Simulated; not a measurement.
# O4Ag2Ga2Pt, r2SCAN: a self-consistent calculation at fixed positions

Program: an electronic-structure code (development build), plane waves with its own PAW datasets. The cell is a crystal's, with a point defect. It was generated, and needn't be a real material.

## Input

Lengths are in Å, energies in eV and positions fractional. Keys for the starting density, mixing and convergence are left out.

```yaml
crystal:
  lattice:
    - [3.177933, 0.012198, -0.007954]
    - [-1.578403, 2.745138, 7.6e-05]
    - [-0.032463, -0.018386, 12.9559]
  atoms:
    - { symbol: O, position: [0.335387, 0.69315, 0.09836] }
    - { symbol: O, position: [0.70172, 0.384665, 0.589508] }
    - { symbol: O, position: [0.355057, 0.671289, 0.404725] }
    - { symbol: O, position: [0.664572, 0.313868, 0.928099] }
    - { symbol: Ag, position: [0.29205, 0.661912, 0.251768] }
    - { symbol: Ag, position: [0.665847, 0.395242, 0.739289] }
    - { symbol: Ga, position: [0.939745, 0.885752, 0.00102] }
    - { symbol: Ga, position: [0.057476, 0.992855, 0.497943] }
    - { symbol: Pt, position: [0.749474, 0.400136, 0.403481] }
kpoints:
  mp_grid: { grid: [6, 6, 2], shift: [0.0, 0.5, 0.5] }
magnetization:
  spin_polarized: false
scf:
  occupations: { method: cold, width: 0.0426 }
  lower_state_search: "off"
hamiltonian:
  pseudopotentials: { kind: paw }
  xc: r2scan
basis:
  ecutwfc: 500
```

## Result

- Free energy: -37586.1429 eV per cell, -4176.2381 eV per atom (its zero depends on the PAW datasets)
- Energy extrapolated to zero smearing: -37586.1429 eV per cell
- Valence electrons: 106
- k-points at the start of the run: 36
- Spin: not polarised

Electrons near each atom are the smooth valence density's integral over a sphere (radii in Å: O 0.95, Ag 1.40, Ga 1.40, Pt 1.40). The spheres may overlap, only waves up to 11 Å⁻¹ are summed, and the values aren't ionic charges.

| Atom | Electrons |
|---|---|
| O 1 | 5.66 |
| O 2 | 5.70 |
| O 3 | 6.39 |
| O 4 | 5.66 |
| Ag 5 | 18.53 |
| Ag 6 | 18.09 |
| Ga 7 | 12.34 |
| Ga 8 | 13.62 |
| Pt 9 | 19.23 |

Long-wave Fourier components of the smooth valence density, as its integral over the cell times exp(-iG·r), in electrons:

| h k l | d, Å | Re | Im |
|---|---|---|---|
| 0 0 1 | 12.956 | -15.5 | -11.2 |
| 0 0 2 | 6.478 | 4.64 | 12.3 |
| 0 0 3 | 4.319 | 8.33 | -13.6 |
| 0 0 4 | 3.239 | 25.0 | 12.0 |
| 1 0 0 | 2.761 | -1.13 | 9.89 |
| 0 1 0 | 2.751 | -16.9 | 3.85 |
| 1 -1 0 | 2.743 | -8.00 | -17.7 |
| 1 0 -1 | 2.704 | 22.9 | -1.01 |
| 1 0 1 | 2.697 | -23.3 | -4.92 |
| 0 1 -1 | 2.693 | -14.4 | 8.47 |
| 0 1 1 | 2.690 | 27.7 | 10.1 |
| 1 -1 -1 | 2.685 | -19.2 | -2.44 |
| 1 -1 1 | 2.682 | 26.1 | 17.5 |
| 0 0 5 | 2.591 | 5.84 | 0.90 |

This state isn't known to be the ground state.
